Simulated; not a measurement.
# Pd3Gd, PBE: a self-consistent calculation at fixed positions

Program: an electronic-structure code (development build), plane waves with its own PAW datasets. The cell is a slab in vacuum. It was generated, and needn't be a real material.

## Input

Lengths are in Å, energies in eV and positions fractional. Keys for the starting density, mixing and convergence are left out.

```yaml
crystal:
  lattice:
    - [4.157185, 0.0, 0.0]
    - [-0.00582, 4.172835, 0.0]
    - [0.0, 0.0, 15.712311]
  atoms:
    - { symbol: Pd, position: [0.492425, 0.958829, 0.056808] }
    - { symbol: Pd, position: [0.534393, 0.463454, 0.178457] }
    - { symbol: Pd, position: [0.97067, 0.531032, 0.051749] }
    - { symbol: Gd, position: [0.004587, 0.006496, 0.206348] }
kpoints:
  mp_grid: { grid: [4, 4, 1], shift: [0.5, 0.5, 0.0] }
magnetization:
  spin_polarized: false
scf:
  occupations: { method: fermi_dirac }
  lower_state_search: "off"
hamiltonian:
  pseudopotentials: { kind: paw }
  xc: pbe
basis:
  ecutwfc: 420
```

## Result

- Free energy: -30243.3534 eV per cell, -7560.8383 eV per atom (its zero depends on the PAW datasets)
- Energy extrapolated to zero smearing: -30242.8696 eV per cell
- Valence electrons: 72
- k-points at the start of the run: 8
- Spin: not polarised

Electrons near each atom are the smooth valence density's integral over a sphere (radii in Å: Pd 1.40, Gd 1.40). The spheres may overlap, only waves up to 11 Å⁻¹ are summed, and the values aren't ionic charges.

| Atom | Electrons |
|---|---|
| Pd 1 | 17.09 |
| Pd 2 | 17.26 |
| Pd 3 | 17.08 |
| Gd 4 | 15.82 |

Long-wave Fourier components of the smooth valence density, as its integral over the cell times exp(-iG·r), in electrons:

| h k l | d, Å | Re | Im |
|---|---|---|---|
| 0 0 1 | 15.712 | 45.9 | -44.6 |
| 0 0 2 | 7.856 | 1.72 | -43.0 |
| 0 0 3 | 5.237 | -9.92 | -13.1 |
| 0 1 0 | 4.173 | -1.07 | 2.61 |
| 1 0 0 | 4.157 | -1.14 | 4.64 |
| 0 1 1 | 4.033 | -3.99 | 4.07 |
| 0 1 -1 | 4.033 | -1.45 | 4.74 |
| 1 0 1 | 4.019 | 0.50 | 3.55 |
| 1 0 -1 | 4.019 | -5.43 | 2.49 |
| 0 0 4 | 3.928 | 8.22 | -2.09 |
| 0 1 2 | 3.685 | -1.72 | 10.2 |
| 0 1 -2 | 3.685 | -4.09 | 3.79 |
| 1 0 2 | 3.674 | 1.30 | 4.49 |
| 1 0 -2 | 3.674 | -4.96 | -4.56 |

This state isn't known to be the ground state.
